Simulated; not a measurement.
# Ge2Au2La2, PBE: a self-consistent calculation at fixed positions

Program: an electronic-structure code (development build), plane waves with its own PAW datasets. The cell is a known structure type with other elements put in, then strained and with its atoms displaced. It was generated, and needn't be a real material.

## Input

Lengths are in Å, energies in eV and positions fractional. Keys for the starting density, mixing and convergence are left out.

```yaml
crystal:
  lattice:
    - [2.31861, 4.013003, 0.000166]
    - [-2.328047, 4.018451, 0.001274]
    - [-0.001836, 0.001377, 7.716373]
  atoms:
    - { symbol: Ge, position: [0.34309, 0.343935, 0.819617] }
    - { symbol: Ge, position: [0.673621, 0.672196, 0.322486] }
    - { symbol: Au, position: [0.333782, 0.319819, 0.256841] }
    - { symbol: Au, position: [0.646574, 0.68944, 0.750233] }
    - { symbol: La, position: [0.993825, 0.022752, 0.036176] }
    - { symbol: La, position: [0.011646, 0.980622, 0.544381] }
kpoints:
  mp_grid: { grid: [5, 5, 3], shift: [0.5, 0.5, 0.5] }
magnetization:
  spin_polarized: false
scf:
  occupations: { method: fermi_dirac }
  lower_state_search: "off"
hamiltonian:
  pseudopotentials: { kind: paw }
  xc: pbe
basis:
  ecutwfc: 420
```

## Result

- Free energy: -47393.9172 eV per cell, -7898.9862 eV per atom (its zero depends on the PAW datasets)
- Energy extrapolated to zero smearing: -47393.8999 eV per cell
- Valence electrons: 88
- k-points at the start of the run: 38
- Spin: not polarised

Electrons near each atom are the smooth valence density's integral over a sphere (radii in Å: Ge 1.40, Au 1.40, La 1.40). The spheres may overlap, only waves up to 11 Å⁻¹ are summed, and the values aren't ionic charges.

| Atom | Electrons |
|---|---|
| Ge 1 | 12.94 |
| Ge 2 | 12.92 |
| Au 3 | 17.87 |
| Au 4 | 17.89 |
| La 5 | 8.18 |
| La 6 | 8.20 |

Long-wave Fourier components of the smooth valence density, as the integral over the cell of the density times exp(-iG·r), in electrons:

| h k l | d, Å | Re | Im |
|---|---|---|---|
| 0 0 1 | 7.716 | -0.83 | 0.57 |
| 0 1 0 | 4.026 | -11.1 | 0.79 |
| 1 0 0 | 4.018 | -15.4 | -0.61 |
| 1 1 0 | 4.016 | -14.4 | 0.27 |
| 0 0 2 | 3.858 | -31.8 | 12.8 |
| 0 1 1 | 3.570 | -8.54 | -8.61 |
| 0 1 -1 | 3.569 | 8.48 | -8.80 |
| 1 0 -1 | 3.564 | 5.62 | -4.84 |
| 1 0 1 | 3.563 | -5.59 | -8.89 |
| 1 1 1 | 3.563 | 6.83 | 9.47 |
| 1 1 -1 | 3.562 | -4.28 | 4.12 |
| 0 1 2 | 2.786 | 20.9 | -11.6 |
| 0 1 -2 | 2.785 | 20.3 | 10.7 |
| 1 0 -2 | 2.783 | 23.8 | 11.7 |

This state isn't known to be the ground state.
